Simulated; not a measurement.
# Br2Mo6Au6, a composed functional: a self-consistent calculation at fixed positions

Program: an electronic-structure code (development build), plane waves with its own PAW datasets. The cell is a known structure type with other elements put in, at an estimated volume. It was generated, and needn't be a real material.

## Input

Lengths are in Å, energies in eV and positions fractional. Keys for the starting density, mixing and convergence are left out.

```yaml
crystal:
  lattice:
    - [6.361169, 0.0, 0.0]
    - [-0.491345, 6.342163, 0.0]
    - [-0.491345, -0.530883, 6.319909]
  atoms:
    - { symbol: Br, position: [0.18894, 0.18894, 0.18894] }
    - { symbol: Br, position: [0.81106, 0.81106, 0.81106] }
    - { symbol: Mo, position: [0.22024, 0.40792, 0.54803] }
    - { symbol: Mo, position: [0.54803, 0.22024, 0.40792] }
    - { symbol: Mo, position: [0.40792, 0.54803, 0.22024] }
    - { symbol: Mo, position: [0.77976, 0.59208, 0.45197] }
    - { symbol: Mo, position: [0.45197, 0.77976, 0.59208] }
    - { symbol: Mo, position: [0.59208, 0.45197, 0.77976] }
    - { symbol: Au, position: [0.37551, 0.13347, 0.7199] }
    - { symbol: Au, position: [0.7199, 0.37551, 0.13347] }
    - { symbol: Au, position: [0.13347, 0.7199, 0.37551] }
    - { symbol: Au, position: [0.62449, 0.86653, 0.2801] }
    - { symbol: Au, position: [0.2801, 0.62449, 0.86653] }
    - { symbol: Au, position: [0.86653, 0.2801, 0.62449] }
kpoints:
  mp_grid: { grid: [3, 3, 3], shift: [0.5, 0.5, 0.5] }
magnetization:
  spin_polarized: false
scf:
  occupations: { method: gaussian, width: 0.1994 }
  lower_state_search: "off"
hamiltonian:
  pseudopotentials: { kind: paw }
  xc: { exchange: r2scan, correlation: pbe }
basis:
  ecutwfc: 500
```

## Result

- Free energy: -114336.3399 eV per cell, -8166.8814 eV per atom (its zero depends on the PAW datasets)
- Energy extrapolated to zero smearing: -114336.2672 eV per cell
- Valence electrons: 212
- k-points at the start of the run: 6
- Spin: not polarised

Electrons near each atom are the smooth valence density's integral over a sphere (radii in Å: Br 1.40, Mo 1.40, Au 1.40). The spheres may overlap, only waves up to 11 Å⁻¹ are summed, and the values aren't ionic charges.

| Atom | Electrons |
|---|---|
| Br 1 | 6.31 |
| Br 2 | 6.31 |
| Mo 3 | 13.57 |
| Mo 4 | 13.57 |
| Mo 5 | 13.57 |
| Mo 6 | 13.57 |
| Mo 7 | 13.57 |
| Mo 8 | 13.57 |
| Au 9 | 18.48 |
| Au 10 | 18.48 |
| Au 11 | 18.48 |
| Au 12 | 18.48 |
| Au 13 | 18.48 |
| Au 14 | 18.48 |

Long-wave Fourier components of the smooth valence density, as its integral over the cell times exp(-iG·r), in electrons:

| h k l | d, Å | Re | Im |
|---|---|---|---|
| 0 0 1 | 6.320 | -42.3 | 0.00 |
| 0 1 0 | 6.320 | -42.3 | 0.00 |
| 1 0 0 | 6.320 | -42.3 | 0.00 |
| 0 1 -1 | 4.668 | -20.4 | 0.00 |
| 1 0 -1 | 4.668 | -20.4 | 0.00 |
| 1 -1 0 | 4.668 | -20.4 | 0.00 |
| 0 1 1 | 4.293 | 14.4 | 0.00 |
| 1 0 1 | 4.293 | 14.4 | 0.00 |
| 1 1 0 | 4.293 | 14.4 | 0.00 |
| 1 -1 -1 | 3.755 | 11.8 | 0.00 |
| 1 1 -1 | 3.755 | 11.8 | 0.00 |
| 1 -1 1 | 3.755 | 11.8 | 0.00 |
| 1 1 1 | 3.377 | 26.8 | 0.00 |
| 0 0 2 | 3.160 | -24.7 | 0.00 |

This state isn't known to be the ground state.
